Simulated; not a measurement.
# O6V4, r2SCAN +U: a self-consistent calculation at fixed positions

Program: an electronic-structure code (development build), plane waves with its own PAW datasets. The cell is strained, with displaced atoms. It was generated, and needn't be a real material.

## Input

Lengths are in Å, energies in eV and positions fractional. Keys for the starting density, mixing and convergence are left out.

```yaml
crystal:
  lattice:
    - [4.27676628, 2.35515929, 0.00281553]
    - [4.29842258, -2.39239323, -0.14119699]
    - [5.63015906, -0.15791093, -4.38336803]
  atoms:
    - { symbol: O, position: [0.20400663, 0.50695066, 0.24366237], spin: 0.0 }
    - { symbol: O, position: [0.49564978, 0.79981133, 0.26864999], spin: 0.0 }
    - { symbol: O, position: [0.80362394, 0.50507703, 0.74698483], spin: 0.0 }
    - { symbol: O, position: [0.50133473, 0.19650783, 0.74323311], spin: 0.0 }
    - { symbol: O, position: [0.19082071, 0.80462615, 0.76137545], spin: 0.0 }
    - { symbol: O, position: [0.811159, 0.20159081, 0.24015733], spin: 0.0 }
    - { symbol: V, position: [0.77199214, 0.76546727, 0.95385627], spin: 2.0 }
    - { symbol: V, position: [0.24220836, 0.22434831, 0.54293747], spin: -2.0 }
    - { symbol: V, position: [0.21248585, 0.22663179, 0.05075267], spin: 2.0 }
    - { symbol: V, position: [0.76913574, 0.79387436, 0.45243913], spin: -2.0 }
kpoints:
  mp_grid: { grid: [5, 5, 4], shift: [0.5, 0.5, 0.0] }
magnetization:
  spin_polarized: true
scf:
  occupations: { method: fermi_dirac, width: 0.0708 }
hamiltonian:
  pseudopotentials: { kind: paw }
  xc: r2scan
  hubbard:
    projectors: all-electron-ortho-atomic
    sites: [{ species: V, l: d, u_eff: 2.96 }]
basis:
  ecutwfc: 500
```

## Result

- Free energy: -15057.1849 eV per cell, -1505.7185 eV per atom (its zero depends on the PAW datasets)
- Energy extrapolated to zero smearing: -15057.1849 eV per cell
- Valence electrons: 88
- k-points at the start of the run: 51
- Spin: collinear
- Total spin moment of the cell: about 0.0 μB

Electrons near each atom are the smooth valence density's integral over a sphere (radii in Å: O 0.95, V 1.40). The spheres may overlap, only waves up to 11 Å⁻¹ are summed, and the values aren't ionic charges. The spin moments are the program's own, from other spheres that don't overlap.

| Atom | Electrons | Spin moment, μB |
|---|---|---|
| O 1 | 5.96 | 0.00 |
| O 2 | 5.84 | -0.01 |
| O 3 | 6.03 | 0.00 |
| O 4 | 5.91 | 0.01 |
| O 5 | 6.63 | 0.03 |
| O 6 | 6.95 | -0.03 |
| V 7 | 15.04 | -0.97 |
| V 8 | 15.72 | -0.86 |
| V 9 | 15.60 | 0.90 |
| V 10 | 16.22 | 0.81 |

Long-wave Fourier components of the smooth valence density, as the integral over the cell of the density times exp(-iG·r), in electrons:

| h k l | d, Å | Re | Im |
|---|---|---|---|
| 0 0 1 | 4.286 | -0.19 | -0.55 |
| 1 1 1 | 4.073 | 0.34 | -2.88 |
| 0 1 1 | 4.025 | -2.17 | -0.12 |
| 1 0 1 | 3.872 | 2.09 | -0.36 |
| 1 0 0 | 3.567 | 1.70 | -0.10 |
| 1 1 2 | 3.560 | -37.7 | 0.45 |
| 0 1 0 | 3.417 | 2.57 | 0.19 |
| 0 1 2 | 2.611 | -11.4 | 0.70 |
| 1 1 0 | 2.578 | -25.2 | 0.19 |
| 1 0 2 | 2.471 | -9.33 | -0.64 |
| 1 2 2 | 2.458 | -7.98 | 0.61 |
| 2 1 2 | 2.438 | -7.85 | 0.31 |
| 1 -1 0 | 2.370 | 16.7 | 0.48 |
| 1 0 -1 | 2.240 | 2.40 | 0.32 |

This state isn't known to be the ground state.
